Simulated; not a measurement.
# Cu2Cr2S4, r2SCAN: a self-consistent calculation at fixed positions

Program: an electronic-structure code (development build), plane waves with its own PAW datasets. The cell matches entry 9012113 of the Crystallography Open Database, at 0.982 times its volume per atom.

## Input

Lengths are in Å, energies in eV and positions fractional. Keys for the starting density, mixing and convergence are left out.

```yaml
crystal:
  lattice:
    - [1.730153, 0.9989084, 6.19492385]
    - [-3.460306, 1.9978168, 12.38984771]
    - [0.0, -1.99780686, 6.19492385]
  atoms:
    - { symbol: Cu, position: [0.1481, 0.07405, 0.1481] }
    - { symbol: Cu, position: [0.1481, 0.57405, 0.1481] }
    - { symbol: Cr, position: [0.0, 0.0, 0.0] }
    - { symbol: Cr, position: [0.0, 0.5, 0.0] }
    - { symbol: S, position: [0.2657, 0.13285, 0.2657] }
    - { symbol: S, position: [0.2657, 0.63285, 0.2657] }
    - { symbol: S, position: [0.7425, 0.37125, 0.7425] }
    - { symbol: S, position: [0.7425, 0.87125, 0.7425] }
kpoints:
  mp_grid: { grid: [6, 3, 6], shift: [0.5, 0.5, 0.5] }
magnetization:
  spin_polarized: true
scf:
  occupations: { method: fermi_dirac }
hamiltonian:
  pseudopotentials: { kind: paw }
  xc: r2scan
basis:
  ecutwfc: 500
```

## Result

- Free energy: -23657.2410 eV per cell, -2957.1551 eV per atom (its zero depends on the PAW datasets)
- Energy extrapolated to zero smearing: -23657.2392 eV per cell
- Valence electrons: 90
- k-points at the start of the run: 33
- Spin: collinear
- Total spin moment of the cell: about 6.0 μB

Electrons near each atom are the smooth valence density's integral over a sphere (radii in Å: Cu 1.40, Cr 1.40, S 1.32). The spheres may overlap, only waves up to 11 Å⁻¹ are summed, and the values aren't ionic charges. The spin moments are the program's own, from other spheres that don't overlap.

| Atom | Electrons | Spin moment, μB |
|---|---|---|
| Cu 1 | 18.65 | 0.00 |
| Cu 2 | 18.65 | 0.00 |
| Cr 3 | 13.46 | 2.72 |
| Cr 4 | 13.46 | 2.72 |
| S 5 | 5.58 | -0.06 |
| S 6 | 5.58 | -0.06 |
| S 7 | 5.59 | -0.01 |
| S 8 | 5.59 | -0.01 |

Long-wave Fourier components of the smooth valence density, as its integral over the cell times exp(-iG·r), in electrons:

| h k l | d, Å | Re | Im |
|---|---|---|---|
| 1 2 1 | 6.195 | -3.96 | -12.4 |
| 2 4 2 | 3.098 | 31.7 | 20.6 |
| 0 0 1 | 2.958 | 35.1 | -23.2 |
| 1 0 0 | 2.958 | 35.1 | -23.2 |
| 0 2 0 | 2.958 | 35.1 | -23.2 |
| 0 2 1 | 2.852 | 0.40 | -26.8 |
| 1 2 0 | 2.852 | 0.40 | -26.8 |
| 1 0 1 | 2.852 | 0.40 | -26.8 |
| 1 2 2 | 2.518 | 1.06 | 13.9 |
| 2 2 1 | 2.518 | 1.06 | 13.9 |
| 1 4 1 | 2.518 | 1.06 | 13.9 |
| 1 4 2 | 2.333 | 11.7 | 25.7 |
| 2 4 1 | 2.333 | 11.7 | 25.7 |
| 2 2 2 | 2.333 | 11.7 | 25.7 |

This state isn't known to be the ground state.
